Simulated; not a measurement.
# Br3Mo2Ho2, r2SCAN: a self-consistent calculation at fixed positions

Program: an electronic-structure code (development build), plane waves with its own PAW datasets. The cell is a known structure type with other elements put in, then strained and with its atoms displaced. It was generated, and needn't be a real material.

## Input

Lengths are in Å, energies in eV and positions fractional. Keys for the starting density, mixing and convergence are left out.

```yaml
crystal:
  lattice:
    - [0.000957, 4.022289, 0.00017]
    - [7.033346, -2.009471, -0.00456]
    - [2.528313, 0.000331, -6.381146]
  atoms:
    - { symbol: Br, position: [0.7211, 0.504015, 0.711326] }
    - { symbol: Br, position: [0.261542, 0.505423, 0.256401] }
    - { symbol: Br, position: [0.002276, 0.017792, 0.015407] }
    - { symbol: Mo, position: [0.113723, 0.310395, 0.673596] }
    - { symbol: Mo, position: [0.80637, 0.67186, 0.349062] }
    - { symbol: Ho, position: [0.424062, 0.782523, 0.819319] }
    - { symbol: Ho, position: [0.612151, 0.240881, 0.139007] }
kpoints:
  mp_grid: { grid: [5, 3, 3], shift: [0.5, 0.5, 0.5] }
magnetization:
  spin_polarized: false
scf:
  occupations: { method: fermi_dirac }
  lower_state_search: standard
hamiltonian:
  pseudopotentials: { kind: paw }
  xc: r2scan
basis:
  ecutwfc: 500
```

## Result

- Free energy: -40967.6540 eV per cell, -5852.5220 eV per atom (its zero depends on the PAW datasets)
- Energy extrapolated to zero smearing: -40967.2000 eV per cell
- Valence electrons: 91
- k-points at the start of the run: 23
- Spin: not polarised

Electrons near each atom are the smooth valence density's integral over a sphere (radii in Å: Br 1.40, Mo 1.40, Ho 1.40). The spheres may overlap, only waves up to 11 Å⁻¹ are summed, and the values aren't ionic charges.

| Atom | Electrons |
|---|---|
| Br 1 | 6.60 |
| Br 2 | 6.42 |
| Br 3 | 6.35 |
| Mo 4 | 12.66 |
| Mo 5 | 12.76 |
| Ho 6 | 18.87 |
| Ho 7 | 18.94 |

Long-wave Fourier components of the smooth valence density, as its integral over the cell times exp(-iG·r), in electrons:

| h k l | d, Å | Re | Im |
|---|---|---|---|
| 0 1 0 | 6.538 | -11.1 | -1.26 |
| 0 0 1 | 6.380 | 11.0 | 2.81 |
| 0 1 1 | 5.747 | 2.41 | -3.02 |
| 0 1 -1 | 3.902 | 22.2 | -7.46 |
| 1 0 0 | 3.845 | -12.3 | 5.62 |
| 1 -1 0 | 3.844 | -6.16 | 3.24 |
| 0 2 1 | 3.476 | -25.2 | -1.08 |
| 1 0 1 | 3.463 | 4.59 | -0.15 |
| 1 -1 -1 | 3.463 | 12.7 | 1.63 |
| 0 1 2 | 3.404 | -28.5 | -4.24 |
| 0 2 0 | 3.269 | -28.4 | 1.68 |
| 0 0 2 | 3.190 | -21.6 | -3.82 |
| 1 0 -1 | 3.146 | -31.2 | 0.93 |
| 1 -1 1 | 3.145 | -35.0 | -3.41 |

This state isn't known to be the ground state.
